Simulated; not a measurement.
# Ga2Ca2N2, PBE: a self-consistent calculation at fixed positions

Program: an electronic-structure code (development build), plane waves with its own PAW datasets. The cell matches entry 2106735 of the Crystallography Open Database, at 0.976 times its volume per atom.

## Input

Lengths are in Å, energies in eV and positions fractional. Keys for the starting density, mixing and convergence are left out.

```yaml
crystal:
  lattice:
    - [3.541322, 0.0, 0.0]
    - [0.0, 3.541322, 0.0]
    - [0.0, 0.0, 7.497286]
  atoms:
    - { symbol: Ga, position: [0.0, 0.5, 0.0839] }
    - { symbol: Ga, position: [0.5, 0.0, 0.9161] }
    - { symbol: Ca, position: [0.0, 0.5, 0.6503] }
    - { symbol: Ca, position: [0.5, 0.0, 0.3497] }
    - { symbol: "N", position: [0.0, 0.5, 0.33] }
    - { symbol: "N", position: [0.5, 0.0, 0.67] }
kpoints:
  mp_grid: { grid: [5, 5, 3], shift: [0.0, 0.0, 0.0] }
magnetization:
  spin_polarized: false
scf:
  occupations: { method: gaussian, width: 0.0125 }
  lower_state_search: "off"
hamiltonian:
  pseudopotentials: { kind: paw }
  xc: pbe
basis:
  ecutwfc: 420
```

## Result

- Free energy: -11971.9008 eV per cell, -1995.3168 eV per atom (its zero depends on the PAW datasets)
- Energy extrapolated to zero smearing: -11971.9006 eV per cell
- Valence electrons: 56
- k-points at the start of the run: 12
- Spin: not polarised

Electrons near each atom are the smooth valence density's integral over a sphere (radii in Å: Ga 1.40, Ca 1.40, N 1.02). The spheres may overlap, only waves up to 11 Å⁻¹ are summed, and the values aren't ionic charges.

| Atom | Electrons |
|---|---|
| Ga 1 | 12.32 |
| Ga 2 | 12.32 |
| Ca 3 | 8.69 |
| Ca 4 | 8.69 |
| N 5 | 4.86 |
| N 6 | 4.86 |

Long-wave Fourier components of the smooth valence density, as its integral over the cell times exp(-iG·r), in electrons:

| h k l | d, Å | Re | Im |
|---|---|---|---|
| 0 0 1 | 7.497 | 5.84 | 0.00 |
| 0 0 2 | 3.749 | 1.50 | 0.00 |
| 0 1 1 | 3.202 | 0.00 | 6.20 |
| 0 1 -1 | 3.202 | 0.00 | -6.20 |
| 1 0 1 | 3.202 | 0.00 | -6.20 |
| 1 0 -1 | 3.202 | 0.00 | 6.20 |
| 0 1 2 | 2.574 | 0.00 | 18.6 |
| 0 1 -2 | 2.574 | 0.00 | -18.6 |
| 1 0 2 | 2.574 | 0.00 | -18.6 |
| 1 0 -2 | 2.574 | 0.00 | 18.6 |
| 1 1 0 | 2.504 | -31.6 | 0.00 |
| 1 -1 0 | 2.504 | -31.6 | 0.00 |
| 0 0 3 | 2.499 | 15.1 | 0.00 |
| 1 1 1 | 2.375 | -5.70 | 0.00 |

This state isn't known to be the ground state.
